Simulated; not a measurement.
# NdMgGe3, PBE: a self-consistent calculation at fixed positions

Program: an electronic-structure code (development build), plane waves with its own PAW datasets. The cell is a known structure type with other elements put in, then strained and with its atoms displaced. It was generated, and needn't be a real material.

## Input

Lengths are in Å, energies in eV and positions fractional. Keys for the starting density, mixing and convergence are left out.

```yaml
crystal:
  lattice:
    - [0.004913, 4.271235, -0.059981]
    - [4.384852, 0.004913, -0.007136]
    - [2.203032, 2.206577, -5.003544]
  atoms:
    - { symbol: Nd, position: [0.021163, 0.992467, 0.002214] }
    - { symbol: Mg, position: [0.680504, 0.662262, 0.691538] }
    - { symbol: Ge, position: [0.432232, 0.39397, 0.128054] }
    - { symbol: Ge, position: [0.792758, 0.252654, 0.477718] }
    - { symbol: Ge, position: [0.260641, 0.772784, 0.474364] }
kpoints:
  mp_grid: { grid: [5, 5, 4], shift: [0.5, 0.0, 0.5] }
magnetization:
  spin_polarized: false
scf:
  occupations: { method: fermi_dirac }
  lower_state_search: "off"
hamiltonian:
  pseudopotentials: { kind: paw }
  xc: pbe
basis:
  ecutwfc: 420
```

## Result

- Free energy: -22137.7385 eV per cell, -4427.5477 eV per atom (its zero depends on the PAW datasets)
- Energy extrapolated to zero smearing: -22137.4605 eV per cell
- Valence electrons: 66
- k-points at the start of the run: 50
- Spin: not polarised

Electrons near each atom are the smooth valence density's integral over a sphere (radii in Å: Nd 1.40, Mg 1.40, Ge 1.40). The spheres may overlap, only waves up to 11 Å⁻¹ are summed, and the values aren't ionic charges.

| Atom | Electrons |
|---|---|
| Nd 1 | 11.62 |
| Mg 2 | 9.85 |
| Ge 3 | 13.18 |
| Ge 4 | 13.05 |
| Ge 5 | 13.09 |

Long-wave Fourier components of the smooth valence density, as its integral over the cell times exp(-iG·r), in electrons:

| h k l | d, Å | Re | Im |
|---|---|---|---|
| 0 0 1 | 4.968 | -8.16 | -4.39 |
| 0 1 1 | 4.016 | -8.27 | -4.69 |
| 0 1 0 | 4.007 | -2.76 | 0.31 |
| 1 0 1 | 3.963 | -9.71 | -2.93 |
| 1 0 0 | 3.884 | -2.69 | 1.19 |
| 1 1 1 | 3.062 | 3.56 | 2.46 |
| 1 -1 0 | 3.056 | 3.95 | -2.67 |
| 1 0 2 | 2.653 | 10.3 | 5.06 |
| 0 1 2 | 2.647 | 7.31 | 5.57 |
| 0 1 -1 | 2.639 | 9.76 | -7.09 |
| 1 1 2 | 2.633 | 29.9 | 2.53 |
| 1 -1 1 | 2.624 | 25.6 | -1.20 |
| 1 0 -1 | 2.583 | 7.29 | -8.01 |
| 1 -1 -1 | 2.583 | 26.5 | -6.10 |

This state isn't known to be the ground state.
